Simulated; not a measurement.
# AgEu, PBE +U: a self-consistent calculation at fixed positions

Program: an electronic-structure code (development build), plane waves with its own PAW datasets. The cell is a known structure type with other elements put in, then strained and with its atoms displaced. It was generated, and needn't be a real material.

## Input

Lengths are in Å, energies in eV and positions fractional. Keys for the starting density, mixing and convergence are left out.

```yaml
crystal:
  lattice:
    - [3.745526, -0.011836, -0.008863]
    - [-0.011836, 3.717725, -0.005371]
    - [-0.008863, -0.005371, 3.763578]
  atoms:
    - { symbol: Ag, position: [0.497457, 0.501296, 0.518428] }
    - { symbol: Eu, position: [0.996765, 0.00494, 0.001834] }
kpoints:
  mp_grid: { grid: [5, 5, 5], shift: [0.0, 0.0, 0.5] }
magnetization:
  spin_polarized: true
scf:
  occupations: { method: fermi_dirac }
hamiltonian:
  pseudopotentials: { kind: paw }
  xc: pbe
  hubbard:
    projectors: all-electron-ortho-atomic
    sites: [{ species: Eu, l: f, u_eff: 5.77 }]
basis:
  ecutwfc: 420
```

## Result

- Free energy: -16357.3467 eV per cell, -8178.6734 eV per atom (its zero depends on the PAW datasets)
- Energy extrapolated to zero smearing: -16357.3262 eV per cell
- Valence electrons: 36
- k-points at the start of the run: 63
- Spin: collinear
- Total spin moment of the cell: about 7.4 μB

Electrons near each atom are the smooth valence density's integral over a sphere (radii in Å: Ag 1.40, Eu 1.40). The spheres may overlap, only waves up to 11 Å⁻¹ are summed, and the values aren't ionic charges. The spin moments are the program's own, from other spheres that don't overlap.

| Atom | Electrons | Spin moment, μB |
|---|---|---|
| Ag 1 | 18.08 | 0.05 |
| Eu 2 | 14.89 | 6.99 |

Eigenvalues of the Hubbard occupation matrices (spin up; spin down):

- Eu 2 4f: 0.99 0.99 0.99 0.99 0.99 0.99 0.99; 0.00 0.00 0.00 0.00 0.00 0.00 0.00

Long-wave Fourier components of the smooth valence density, as its integral over the cell times exp(-iG·r), in electrons:

| h k l | d, Å | Re | Im |
|---|---|---|---|
| 0 0 1 | 3.764 | -2.88 | 1.55 |
| 1 0 0 | 3.745 | -2.97 | 0.00 |
| 0 1 0 | 3.718 | -2.97 | -0.24 |
| 1 0 -1 | 2.661 | 20.1 | 1.79 |
| 0 1 -1 | 2.649 | 20.0 | 1.06 |
| 1 0 1 | 2.648 | 20.0 | -1.06 |
| 1 -1 0 | 2.647 | 20.1 | 0.72 |
| 0 1 1 | 2.641 | 20.0 | -1.78 |
| 1 1 0 | 2.630 | 20.0 | 0.00 |
| 1 -1 -1 | 2.166 | -2.21 | -0.85 |
| 1 -1 1 | 2.164 | -2.25 | 1.12 |
| 1 1 -1 | 2.161 | -2.21 | -1.13 |
| 1 1 1 | 2.151 | -2.23 | 0.83 |
| 0 0 2 | 1.882 | 12.9 | -1.89 |

This state isn't known to be the ground state.
